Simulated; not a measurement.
# NiO, PBEsol: a self-consistent calculation at fixed positions

Program: an electronic-structure code (development build), plane waves with its own PAW datasets. The cell is a known structure type with other elements put in, at an estimated volume. It was generated, and needn't be a real material.

## Input

Lengths are in Å, energies in eV and positions fractional. Keys for the starting density, mixing and convergence are left out.

```yaml
crystal:
  lattice:
    - [0.0, 2.0981311, 2.0981311]
    - [2.0981311, 0.0, 2.0981311]
    - [2.0981311, 2.0981311, 0.0]
  atoms:
    - { symbol: Ni, position: [0.0, 0.0, 0.0], spin: 2.0 }
    - { symbol: O, position: [0.5, 0.5, 0.5] }
kpoints:
  mp_grid: { grid: [7, 7, 7], shift: [0.0, 0.0, 0.0] }
magnetization:
  spin_polarized: true
scf:
  occupations: { method: fermi_dirac, width: 0.01 }
hamiltonian:
  pseudopotentials: { kind: paw }
  xc: pbesol
basis:
  ecutwfc: 420
```

## Result

- Free energy: -6364.2460 eV per cell, -3182.1230 eV per atom (its zero depends on the PAW datasets)
- Energy extrapolated to zero smearing: -6364.2456 eV per cell
- Valence electrons: 24
- k-points at the start of the run: 20
- Spin: collinear
- Total spin moment of the cell: about 1.6 μB

Electrons near each atom are the smooth valence density's integral over a sphere (radii in Å: Ni 1.38, O 0.95). The spheres may overlap, only waves up to 11 Å⁻¹ are summed, and the values aren't ionic charges. The spin moments are the program's own, from other spheres that don't overlap.

| Atom | Electrons | Spin moment, μB |
|---|---|---|
| Ni 1 | 17.66 | 1.27 |
| O 2 | 5.62 | 0.24 |

Long-wave Fourier components of the smooth valence density, as its integral over the cell times exp(-iG·r), in electrons:

| h k l | d, Å | Re | Im |
|---|---|---|---|
| 0 0 1 | 2.423 | 8.32 | 0.00 |
| 0 1 0 | 2.423 | 8.32 | 0.00 |
| 1 0 0 | 2.423 | 8.32 | 0.00 |
| 1 1 1 | 2.423 | 8.32 | 0.00 |
| 0 1 1 | 2.098 | 14.1 | 0.00 |
| 1 0 1 | 2.098 | 14.1 | 0.00 |
| 1 1 0 | 2.098 | 14.1 | 0.00 |
| 0 1 -1 | 1.484 | 9.49 | 0.00 |
| 1 0 -1 | 1.484 | 9.49 | 0.00 |
| 1 1 2 | 1.484 | 9.49 | 0.00 |
| 1 2 1 | 1.484 | 9.49 | 0.00 |
| 1 -1 0 | 1.484 | 9.49 | 0.00 |
| 2 1 1 | 1.484 | 9.49 | 0.00 |
| 0 1 2 | 1.265 | 5.04 | 0.00 |

This state isn't known to be the ground state.
